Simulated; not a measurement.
# AuO6MgSr2, PBE: a self-consistent calculation at fixed positions

Program: an electronic-structure code (development build), plane waves with its own PAW datasets. The cell is a known structure type with other elements put in, at an estimated volume. It was generated, and needn't be a real material.

## Input

Lengths are in Å, energies in eV and positions fractional. Keys for the starting density, mixing and convergence are left out.

```yaml
crystal:
  lattice:
    - [0.0, 5.700551, 0.0]
    - [5.700551, 0.0, 0.0]
    - [2.850275, 2.850275, -4.053869]
  atoms:
    - { symbol: Au, position: [0.0, 0.0, 0.0] }
    - { symbol: O, position: [0.2466, 0.2466, 0.0] }
    - { symbol: O, position: [0.2466, 0.7534, 0.0] }
    - { symbol: O, position: [0.7534, 0.7534, 0.0] }
    - { symbol: O, position: [0.7534, 0.2466, 0.0] }
    - { symbol: Mg, position: [0.5, 0.5, 0.0] }
    - { symbol: O, position: [0.2471, 0.2471, 0.5058] }
    - { symbol: O, position: [0.7529, 0.7529, 0.4942] }
    - { symbol: Sr, position: [0.75, 0.25, 0.5] }
    - { symbol: Sr, position: [0.25, 0.75, 0.5] }
kpoints:
  mp_grid: { grid: [4, 4, 5], shift: [0.0, 0.0, 0.5] }
magnetization:
  spin_polarized: false
scf:
  occupations: { method: fermi_dirac, width: 0.0162 }
  lower_state_search: "off"
hamiltonian:
  pseudopotentials: { kind: paw }
  xc: pbe
basis:
  ecutwfc: 420
```

## Result

- Free energy: -25567.7571 eV per cell, -2556.7757 eV per atom (its zero depends on the PAW datasets)
- Energy extrapolated to zero smearing: -25567.7510 eV per cell
- Valence electrons: 85
- k-points at the start of the run: 27
- Spin: not polarised

Electrons near each atom are the smooth valence density's integral over a sphere (radii in Å: Au 1.40, O 0.95, Mg 1.40, Sr 1.40). The spheres may overlap, only waves up to 11 Å⁻¹ are summed, and the values aren't ionic charges.

| Atom | Electrons |
|---|---|
| Au 1 | 18.52 |
| O 2 | 5.64 |
| O 3 | 5.63 |
| O 4 | 5.64 |
| O 5 | 5.63 |
| Mg 6 | 9.74 |
| O 7 | 5.63 |
| O 8 | 5.63 |
| Sr 9 | 7.98 |
| Sr 10 | 7.98 |

Long-wave Fourier components of the smooth valence density, as its integral over the cell times exp(-iG·r), in electrons:

| h k l | d, Å | Re | Im |
|---|---|---|---|
| 0 1 0 | 4.663 | 7.31 | 0.00 |
| 1 0 0 | 4.663 | 7.31 | 0.00 |
| 0 1 1 | 4.663 | 7.31 | 0.00 |
| 1 0 1 | 4.663 | 7.31 | 0.00 |
| 0 0 1 | 4.054 | 19.9 | 0.00 |
| 1 1 1 | 4.031 | 19.9 | 0.00 |
| 1 -1 0 | 4.031 | 19.9 | 0.00 |
| 1 1 0 | 2.858 | 17.8 | 0.00 |
| 1 1 2 | 2.858 | 17.8 | 0.00 |
| 1 -1 1 | 2.858 | 17.8 | 0.00 |
| 1 -1 -1 | 2.858 | 17.8 | 0.00 |
| 0 2 1 | 2.850 | 17.8 | 0.00 |
| 2 0 1 | 2.850 | 17.8 | 0.00 |
| 0 1 -1 | 2.442 | 2.78 | 0.00 |

This state isn't known to be the ground state.
